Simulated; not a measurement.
# Tl2H4, LDA with spin-orbit coupling: a self-consistent calculation at fixed positions

Program: an electronic-structure code (development build), plane waves with its own PAW datasets. The cell is a known structure type with other elements put in, at an estimated volume. It was generated, and needn't be a real material.

## Input

Lengths are in Å, energies in eV and positions fractional. Keys for the starting density, mixing and convergence are left out.

```yaml
crystal:
  lattice:
    - [3.345454, 2.049985, 0.0]
    - [3.345454, -2.049985, 0.0]
    - [1.733257, 0.0, -6.525064]
  atoms:
    - { symbol: Tl, position: [0.2004, 0.7996, 0.75] }
    - { symbol: Tl, position: [0.7996, 0.2004, 0.25] }
    - { symbol: H, position: [0.4433, 0.1507, 0.9546] }
    - { symbol: H, position: [0.8493, 0.5567, 0.5454] }
    - { symbol: H, position: [0.5567, 0.8493, 0.0454] }
    - { symbol: H, position: [0.1507, 0.4433, 0.4546] }
kpoints:
  mp_grid: { grid: [5, 5, 3], shift: [0.5, 0.5, 0.0] }
magnetization:
  noncollinear: true
  spin_orbit: true
scf:
  occupations: { method: fermi_dirac }
hamiltonian:
  pseudopotentials: { kind: paw_fr }
  xc: lda
total_charge: -1
basis:
  ecutwfc: 420
```

## Result

- Free energy: -22414.7196 eV per cell, -3735.7866 eV per atom (its zero depends on the PAW datasets)
- Energy extrapolated to zero smearing: -22414.6926 eV per cell
- Valence electrons: 31
- k-points at the start of the run: 24
- Spin: spinor wavefunctions, with every site's spin moment under 0.01 μB

Electrons near each atom are the smooth valence density's integral over a sphere (radii in Å: Tl 1.40, H 0.66). The spheres may overlap, only waves up to 11 Å⁻¹ are summed, and the values aren't ionic charges.

| Atom | Electrons |
|---|---|
| Tl 1 | 11.33 |
| Tl 2 | 11.33 |
| H 3 | 0.57 |
| H 4 | 0.57 |
| H 5 | 0.57 |
| H 6 | 0.57 |

Long-wave Fourier components of the smooth valence density, as its integral over the cell times exp(-iG·r), in electrons:

| h k l | d, Å | Re | Im |
|---|---|---|---|
| 0 1 0 | 3.463 | 4.38 | 0.00 |
| 1 0 0 | 3.463 | 4.38 | 0.00 |
| 0 0 2 | 3.263 | -12.7 | 0.00 |
| 0 1 1 | 3.249 | -12.1 | 0.00 |
| 1 0 1 | 3.249 | 12.1 | 0.00 |
| 1 1 0 | 3.233 | 12.7 | 0.00 |
| 0 1 -1 | 2.898 | 14.2 | 0.00 |
| 1 0 -1 | 2.898 | -14.2 | 0.00 |
| 1 1 2 | 2.664 | -14.3 | 0.00 |
| 0 1 2 | 2.556 | -3.14 | 0.00 |
| 1 0 2 | 2.556 | -3.14 | 0.00 |
| 0 1 -2 | 2.227 | -3.66 | 0.00 |
| 1 0 -2 | 2.227 | -3.66 | 0.00 |
| 1 -1 0 | 2.050 | -6.94 | 0.00 |

This state isn't known to be the ground state.
